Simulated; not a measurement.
# C3NH9, r2SCAN: a self-consistent calculation at fixed positions

Program: an electronic-structure code (development build), plane waves with its own PAW datasets. The system is an isolated atom, molecule or cluster in a periodic box.

## Input

Lengths are in Å, energies in eV and positions fractional. Keys for the starting density, mixing and convergence are left out.

```yaml
crystal:
  lattice:
    - [15.60011, 0.0, 0.0]
    - [0.0, 14.58168, 0.0]
    - [0.0, 0.0, 15.442385]
  atoms:
    - { symbol: C, position: [0.437667462, 0.475451716, 0.448312467] }
    - { symbol: C, position: [0.503179876, 0.526376119, 0.503950095] }
    - { symbol: C, position: [0.583711945, 0.540117802, 0.445493948] }
    - { symbol: "N", position: [0.524122128, 0.470922007, 0.578009] }
    - { symbol: H, position: [0.377898915, 0.481454134, 0.475214226] }
    - { symbol: H, position: [0.438051625, 0.50323187, 0.381758678] }
    - { symbol: H, position: [0.458802221, 0.404292542, 0.444581597] }
    - { symbol: H, position: [0.47562872, 0.590983483, 0.519274691] }
    - { symbol: H, position: [0.622101085, 0.595707458, 0.47759437] }
    - { symbol: H, position: [0.619129346, 0.481770611, 0.446938135] }
    - { symbol: H, position: [0.564724028, 0.564927675, 0.383787163] }
    - { symbol: H, position: [0.570609417, 0.507634411, 0.611352426] }
    - { symbol: H, position: [0.466849572, 0.47307089, 0.618241322] }
kpoints:
  mp_grid: { grid: [1, 1, 1], shift: [0.0, 0.0, 0.0] }
magnetization:
  spin_polarized: false
scf:
  occupations: { method: gaussian, width: 0.1816 }
  lower_state_search: "off"
hamiltonian:
  pseudopotentials: { kind: paw }
  xc: r2scan
basis:
  ecutwfc: 500
```

## Result

- Free energy: -1285.0342 eV per cell, -98.8488 eV per atom (its zero depends on the PAW datasets)
- Energy extrapolated to zero smearing: -1285.0342 eV per cell
- Valence electrons: 26
- k-points at the start of the run: 1
- Spin: not polarised

Electrons near each atom are the smooth valence density's integral over a sphere (radii in Å: C 1.06, N 1.02, H 0.66). The spheres may overlap, only waves up to 11 Å⁻¹ are summed, and the values aren't ionic charges.

| Atom | Electrons |
|---|---|
| C 1 | 4.72 |
| C 2 | 4.81 |
| C 3 | 4.69 |
| N 4 | 5.42 |
| H 5 | 0.97 |
| H 6 | 0.87 |
| H 7 | 0.88 |
| H 8 | 0.94 |
| H 9 | 0.85 |
| H 10 | 0.98 |
| H 11 | 0.92 |
| H 12 | 0.94 |
| H 13 | 0.85 |

Long-wave Fourier components of the smooth valence density, as its integral over the cell times exp(-iG·r), in electrons:

| h k l | d, Å | Re | Im |
|---|---|---|---|
| 1 0 0 | 15.600 | -23.5 | 1.83 |
| 0 0 1 | 15.442 | -23.4 | -1.04 |
| 0 1 0 | 14.582 | -24.5 | 0.62 |
| 1 0 1 | 10.975 | 21.0 | -1.06 |
| 1 0 -1 | 10.975 | 21.3 | -2.16 |
| 1 1 0 | 10.653 | 21.0 | -2.07 |
| 1 -1 0 | 10.653 | 23.4 | -1.23 |
| 0 1 1 | 10.602 | 22.8 | 0.24 |
| 0 1 -1 | 10.602 | 21.4 | -1.56 |
| 1 1 1 | 8.769 | -19.3 | 1.95 |
| 1 1 -1 | 8.769 | -18.4 | 1.89 |
| 1 -1 1 | 8.769 | -20.2 | 0.06 |
| 1 -1 -1 | 8.769 | -21.9 | 1.90 |
| 2 0 0 | 7.800 | 17.3 | -2.77 |

This state isn't known to be the ground state.
